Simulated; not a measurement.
# F6SiBa, r2SCAN: a self-consistent calculation at fixed positions

Program: an electronic-structure code (development build), plane waves with its own PAW datasets. The cell is a slab in vacuum. It was generated, and needn't be a real material.

## Input

Lengths are in Å, energies in eV and positions fractional. Keys for the starting density, mixing and convergence are left out.

```yaml
crystal:
  lattice:
    - [5.017987, 0.0, 0.0]
    - [-0.700032, -4.762315, 0.0]
    - [0.0, 0.0, 20.59433242]
  atoms:
    - { symbol: F, position: [0.153433, 0.123937, 0.55634443] }
    - { symbol: F, position: [0.232615, 0.904429, 0.41156523] }
    - { symbol: F, position: [0.915745, 0.229162, 0.41082685] }
    - { symbol: F, position: [0.623603, 0.588573, 0.58917315] }
    - { symbol: F, position: [0.994314, 0.656696, 0.5200959] }
    - { symbol: F, position: [0.671774, 0.972287, 0.52057429] }
    - { symbol: Si, position: [0.887044, 0.861661, 0.57462093] }
    - { symbol: Ba, position: [0.463524, 0.446074, 0.46550961] }
kpoints:
  mp_grid: { grid: [4, 4, 1], shift: [0.5, 0.0, 0.0] }
magnetization:
  spin_polarized: false
scf:
  occupations: { method: fermi_dirac }
hamiltonian:
  pseudopotentials: { kind: paw }
  xc: r2scan
basis:
  ecutwfc: 500
```

## Result

- Free energy: -11466.4463 eV per cell, -1433.3058 eV per atom (its zero depends on the PAW datasets)
- Energy extrapolated to zero smearing: -11466.3188 eV per cell
- Valence electrons: 56
- k-points at the start of the run: 8
- Spin: not polarised

Electrons near each atom are the smooth valence density's integral over a sphere (radii in Å: F 0.96, Si 1.40, Ba 1.40). The spheres may overlap, only waves up to 11 Å⁻¹ are summed, and the values aren't ionic charges.

| Atom | Electrons |
|---|---|
| F 1 | 6.74 |
| F 2 | 6.56 |
| F 3 | 6.55 |
| F 4 | 6.76 |
| F 5 | 6.83 |
| F 6 | 6.80 |
| Si 7 | 5.90 |
| Ba 8 | 7.26 |

Long-wave Fourier components of the smooth valence density, as the integral over the cell of the density times exp(-iG·r), in electrons:

| h k l | d, Å | Re | Im |
|---|---|---|---|
| 0 0 1 | 20.594 | -51.0 | 0.01 |
| 0 0 2 | 10.297 | 37.6 | -0.62 |
| 0 0 3 | 6.865 | -20.2 | 2.21 |
| 0 0 4 | 5.149 | 3.78 | -4.74 |
| 1 0 0 | 4.965 | 4.40 | 1.87 |
| 1 0 1 | 4.826 | -7.76 | -4.07 |
| 1 0 -1 | 4.826 | 0.02 | 0.45 |
| 0 1 0 | 4.762 | 3.72 | 2.06 |
| 0 1 1 | 4.640 | -6.94 | -4.63 |
| 0 1 -1 | 4.640 | 0.27 | 0.46 |
| 1 0 2 | 4.472 | 8.90 | 4.90 |
| 1 0 -2 | 4.472 | -3.93 | -1.47 |
| 0 1 2 | 4.322 | 8.29 | 5.83 |
| 0 1 -2 | 4.322 | -3.71 | -1.45 |

This state isn't known to be the ground state.
